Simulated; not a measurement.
# IrLa2Sn7, r2SCAN: a self-consistent calculation at fixed positions

Program: an electronic-structure code (development build), plane waves with its own PAW datasets. The cell is a crystal's, with a point defect. It was generated, and needn't be a real material.

## Input

Lengths are in Å, energies in eV and positions fractional. Keys for the starting density, mixing and convergence are left out.

```yaml
crystal:
  lattice:
    - [4.790305, -0.25826, 0.020309]
    - [-0.25826, 4.528798, 0.001255]
    - [0.053134, 0.003284, 11.966722]
  atoms:
    - { symbol: Ir, position: [0.007001, 0.997597, 0.50048] }
    - { symbol: La, position: [0.004655, 0.999192, 0.802884] }
    - { symbol: La, position: [0.00821, 0.006208, 0.196304] }
    - { symbol: Sn, position: [0.002225, 0.505073, 0.001843] }
    - { symbol: Sn, position: [0.995137, 0.507036, 0.619022] }
    - { symbol: Sn, position: [0.505874, 0.001476, 0.616046] }
    - { symbol: Sn, position: [0.995533, 0.503669, 0.380376] }
    - { symbol: Sn, position: [0.504914, 0.993836, 0.38235] }
    - { symbol: Sn, position: [0.500495, 0.492526, 0.803532] }
    - { symbol: Sn, position: [0.494047, 0.502865, 0.200146] }
kpoints:
  mp_grid: { grid: [4, 4, 2], shift: [0.0, 0.0, 0.0] }
magnetization:
  spin_polarized: false
scf:
  occupations: { method: fermi_dirac }
  lower_state_search: "off"
hamiltonian:
  pseudopotentials: { kind: paw }
  xc: r2scan
basis:
  ecutwfc: 500
```

## Result

- Free energy: -66751.4283 eV per cell, -6675.1428 eV per atom (its zero depends on the PAW datasets)
- Energy extrapolated to zero smearing: -66751.3364 eV per cell
- Valence electrons: 137
- k-points at the start of the run: 20
- Spin: not polarised

Electrons near each atom are the smooth valence density's integral over a sphere (radii in Å: Ir 1.40, La 1.40, Sn 1.40). The spheres may overlap, only waves up to 11 Å⁻¹ are summed, and the values aren't ionic charges.

| Atom | Electrons |
|---|---|
| Ir 1 | 16.22 |
| La 2 | 8.31 |
| La 3 | 8.32 |
| Sn 4 | 12.26 |
| Sn 5 | 12.45 |
| Sn 6 | 12.38 |
| Sn 7 | 12.45 |
| Sn 8 | 12.38 |
| Sn 9 | 12.29 |
| Sn 10 | 12.31 |

Long-wave Fourier components of the smooth valence density, as its integral over the cell times exp(-iG·r), in electrons:

| h k l | d, Å | Re | Im |
|---|---|---|---|
| 0 0 1 | 11.966 | -27.2 | -0.32 |
| 0 0 2 | 5.983 | -1.04 | 0.04 |
| 1 0 0 | 4.768 | 16.9 | -0.33 |
| 0 1 0 | 4.508 | -5.35 | 1.03 |
| 1 0 1 | 4.442 | -5.44 | -0.79 |
| 1 0 -1 | 4.416 | -4.24 | -0.88 |
| 0 1 1 | 4.221 | -25.4 | -0.55 |
| 0 1 -1 | 4.217 | -26.5 | -0.99 |
| 0 0 3 | 3.989 | -4.47 | 0.51 |
| 1 0 2 | 3.745 | 27.6 | -0.66 |
| 1 0 -2 | 3.713 | 28.0 | 0.78 |
| 0 1 2 | 3.603 | 9.77 | 0.67 |
| 0 1 -2 | 3.598 | 9.79 | 1.13 |
| 1 -1 0 | 3.473 | -6.01 | -1.30 |

This state isn't known to be the ground state.
